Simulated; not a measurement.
# SrAg2As2, BLYP: a self-consistent calculation at fixed positions

Program: an electronic-structure code (development build), plane waves with its own PAW datasets. The cell is a crystal's, with a point defect. It was generated, and needn't be a real material.

## Input

Lengths are in Å, energies in eV and positions fractional. Keys for the starting density, mixing and convergence are left out.

```yaml
crystal:
  lattice:
    - [4.500892, 0.004436, 0.00421]
    - [-2.246604, 3.884788, -0.005117]
    - [0.007707, -0.006368, 8.183861]
  atoms:
    - { symbol: Sr, position: [0.014863, 0.019748, 0.511874] }
    - { symbol: Ag, position: [0.28739, 0.641647, 0.735197] }
    - { symbol: Ag, position: [0.673946, 0.362796, 0.253345] }
    - { symbol: As, position: [0.300843, 0.666851, 0.282829] }
    - { symbol: As, position: [0.719273, 0.342019, 0.764069] }
kpoints:
  mp_grid: { grid: [5, 5, 3], shift: [0.5, 0.5, 0.0] }
magnetization:
  spin_polarized: false
scf:
  occupations: { method: cold, width: 0.1686 }
  lower_state_search: "off"
hamiltonian:
  pseudopotentials: { kind: paw }
  xc: blyp
basis:
  ecutwfc: 420
```

## Result

- Free energy: -28501.9647 eV per cell, -5700.3929 eV per atom (its zero depends on the PAW datasets)
- Energy extrapolated to zero smearing: -28501.9621 eV per cell
- Valence electrons: 78
- k-points at the start of the run: 38
- Spin: not polarised

Electrons near each atom are the smooth valence density's integral over a sphere (radii in Å: Sr 1.40, Ag 1.40, As 1.40). The spheres may overlap, only waves up to 11 Å⁻¹ are summed, and the values aren't ionic charges.

| Atom | Electrons |
|---|---|
| Sr 1 | 8.10 |
| Ag 2 | 18.24 |
| Ag 3 | 18.10 |
| As 4 | 14.05 |
| As 5 | 14.14 |

Long-wave Fourier components of the smooth valence density, as its integral over the cell times exp(-iG·r), in electrons:

| h k l | d, Å | Re | Im |
|---|---|---|---|
| 0 0 1 | 8.184 | -12.3 | 0.81 |
| 0 0 2 | 4.092 | -46.2 | 3.78 |
| 1 0 0 | 3.898 | -10.0 | -1.48 |
| 1 -1 0 | 3.892 | -24.6 | -1.20 |
| 0 1 0 | 3.887 | -25.0 | -0.12 |
| 1 0 1 | 3.521 | 0.43 | 9.54 |
| 1 0 -1 | 3.518 | -9.28 | -0.26 |
| 1 -1 1 | 3.518 | -11.8 | -6.81 |
| 0 1 -1 | 3.513 | -1.03 | -3.01 |
| 1 -1 -1 | 3.511 | 4.55 | 0.22 |
| 0 1 1 | 3.509 | -6.41 | -2.77 |
| 1 0 2 | 2.824 | 16.4 | -2.48 |
| 1 -1 2 | 2.823 | 29.2 | -1.28 |
| 1 0 -2 | 2.821 | 17.8 | 1.38 |

This state isn't known to be the ground state.
